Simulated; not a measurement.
# Mn4Te8H4, r2SCAN: a self-consistent calculation at fixed positions

Program: an electronic-structure code (development build), plane waves with its own PAW datasets. The cell is a known structure type with other elements put in, at an estimated volume. It was generated, and needn't be a real material.

## Input

Lengths are in Å, energies in eV and positions fractional. Keys for the starting density, mixing and convergence are left out.

```yaml
crystal:
  lattice:
    - [14.53772268, 0.0, 0.0]
    - [0.0, 3.91279668, 0.0]
    - [0.0, 0.0, 6.20650547]
  atoms:
    - { symbol: Mn, position: [0.14014, 0.25, 0.94986] }
    - { symbol: Mn, position: [0.35986, 0.75, 0.44986] }
    - { symbol: Mn, position: [0.64014, 0.25, 0.55014] }
    - { symbol: Mn, position: [0.85986, 0.75, 0.05014] }
    - { symbol: Te, position: [0.81348, 0.25, 0.2989] }
    - { symbol: Te, position: [0.68652, 0.75, 0.7989] }
    - { symbol: Te, position: [0.31348, 0.25, 0.2011] }
    - { symbol: Te, position: [0.18652, 0.75, 0.7011] }
    - { symbol: Te, position: [0.92983, 0.25, 0.8053] }
    - { symbol: Te, position: [0.57017, 0.75, 0.3053] }
    - { symbol: Te, position: [0.42983, 0.25, 0.6947] }
    - { symbol: Te, position: [0.07017, 0.75, 0.1947] }
    - { symbol: H, position: [0.895261, 0.25, 0.608292] }
    - { symbol: H, position: [0.604739, 0.75, 0.108292] }
    - { symbol: H, position: [0.395261, 0.25, 0.891708] }
    - { symbol: H, position: [0.104739, 0.75, 0.391708] }
kpoints:
  mp_grid: { grid: [2, 5, 3], shift: [0.0, 0.0, 0.5] }
magnetization:
  spin_polarized: false
scf:
  occupations: { method: fermi_dirac, width: 0.0143 }
  lower_state_search: "off"
hamiltonian:
  pseudopotentials: { kind: paw }
  xc: r2scan
basis:
  ecutwfc: 500
```

## Result

- Free energy: -71622.7535 eV per cell, -4476.4221 eV per atom (its zero depends on the PAW datasets)
- Energy extrapolated to zero smearing: -71622.7492 eV per cell
- Valence electrons: 192
- k-points at the start of the run: 12
- Spin: not polarised

Electrons near each atom are the smooth valence density's integral over a sphere (radii in Å: Mn 1.40, Te 1.40, H 0.66). The spheres may overlap, only waves up to 11 Å⁻¹ are summed, and the values aren't ionic charges.

| Atom | Electrons |
|---|---|
| Mn 1 | 14.36 |
| Mn 2 | 14.36 |
| Mn 3 | 14.36 |
| Mn 4 | 14.36 |
| Te 5 | 14.11 |
| Te 6 | 14.11 |
| Te 7 | 14.11 |
| Te 8 | 14.11 |
| Te 9 | 14.55 |
| Te 10 | 14.55 |
| Te 11 | 14.55 |
| Te 12 | 14.55 |
| H 13 | 0.97 |
| H 14 | 0.97 |
| H 15 | 0.97 |
| H 16 | 0.97 |

Long-wave Fourier components of the smooth valence density, as its integral over the cell times exp(-iG·r), in electrons:

| h k l | d, Å | Re | Im |
|---|---|---|---|
| 2 0 0 | 7.269 | -13.4 | 0.00 |
| 1 0 1 | 5.708 | 40.6 | 0.00 |
| 1 0 -1 | 5.708 | 40.6 | 0.00 |
| 2 0 1 | 4.720 | 11.4 | 0.00 |
| 2 0 -1 | 4.720 | -11.4 | 0.00 |
| 3 0 1 | 3.820 | -22.1 | 0.00 |
| 3 0 -1 | 3.820 | -22.1 | 0.00 |
| 4 0 0 | 3.634 | -54.7 | 0.00 |
| 2 1 0 | 3.445 | 20.9 | 0.00 |
| 2 -1 0 | 3.445 | -20.9 | 0.00 |
| 0 1 1 | 3.310 | 14.9 | 0.00 |
| 0 1 -1 | 3.310 | -14.9 | 0.00 |
| 1 1 1 | 3.227 | -38.2 | 0.00 |
| 1 1 -1 | 3.227 | -38.2 | 0.00 |

This state isn't known to be the ground state.
